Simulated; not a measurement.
# Os2Br2S2, a composed functional: a self-consistent calculation at fixed positions

Program: an electronic-structure code (development build), plane waves with its own PAW datasets. The cell is a known structure type with other elements put in, at an estimated volume. It was generated, and needn't be a real material.

## Input

Lengths are in Å, energies in eV and positions fractional. Keys for the starting density, mixing and convergence are left out.

```yaml
crystal:
  lattice:
    - [5.85600788, 0.0, 0.0]
    - [0.0, 4.01366854, 0.0]
    - [-0.19025006, 0.0, 8.19432241]
  atoms:
    - { symbol: Os, position: [0.049, 0.25, 0.202] }
    - { symbol: Os, position: [0.951, 0.75, 0.798] }
    - { symbol: Br, position: [0.737, 0.25, 0.027] }
    - { symbol: Br, position: [0.263, 0.75, 0.973] }
    - { symbol: S, position: [0.351, 0.25, 0.364] }
    - { symbol: S, position: [0.649, 0.75, 0.636] }
kpoints:
  mp_grid: { grid: [3, 5, 3], shift: [0.0, 0.0, 0.0] }
magnetization:
  spin_polarized: false
scf:
  occupations: { method: fermi_dirac }
  lower_state_search: "off"
hamiltonian:
  pseudopotentials: { kind: paw }
  xc:
    exchange: { pbe: { weight: 1.0, kappa: 0.614, mu: 0.127 } }
    correlation: { pbe: { weight: 1.0, beta: 0.0533 } }
basis:
  ecutwfc: 420
```

## Result

- Free energy: -29723.7310 eV per cell, -4953.9552 eV per atom (its zero depends on the PAW datasets)
- Energy extrapolated to zero smearing: -29723.5473 eV per cell
- Valence electrons: 58
- k-points at the start of the run: 15
- Spin: not polarised

Electrons near each atom are the smooth valence density's integral over a sphere (radii in Å: Os 1.40, Br 1.40, S 1.32). The spheres may overlap, only waves up to 11 Å⁻¹ are summed, and the values aren't ionic charges.

| Atom | Electrons |
|---|---|
| Os 1 | 14.65 |
| Os 2 | 14.65 |
| Br 3 | 6.13 |
| Br 4 | 6.13 |
| S 5 | 5.18 |
| S 6 | 5.18 |

Long-wave Fourier components of the smooth valence density, as its integral over the cell times exp(-iG·r), in electrons:

| h k l | d, Å | Re | Im |
|---|---|---|---|
| 0 0 1 | 8.194 | 13.7 | 0.00 |
| 1 0 0 | 5.854 | 19.3 | 0.00 |
| 1 0 -1 | 4.817 | 20.6 | 0.00 |
| 1 0 1 | 4.712 | -1.29 | 0.00 |
| 0 0 2 | 4.097 | -12.1 | 0.00 |
| 0 1 1 | 3.604 | -26.4 | 0.00 |
| 0 1 -1 | 3.604 | 26.4 | 0.00 |
| 1 0 -2 | 3.394 | -19.4 | 0.00 |
| 1 0 2 | 3.321 | -12.0 | 0.00 |
| 1 1 0 | 3.310 | -4.33 | 0.00 |
| 1 -1 0 | 3.310 | 4.33 | 0.00 |
| 1 1 -1 | 3.083 | 21.1 | 0.00 |
| 1 -1 -1 | 3.083 | -21.1 | 0.00 |
| 1 1 1 | 3.055 | -7.61 | 0.00 |

This state isn't known to be the ground state.
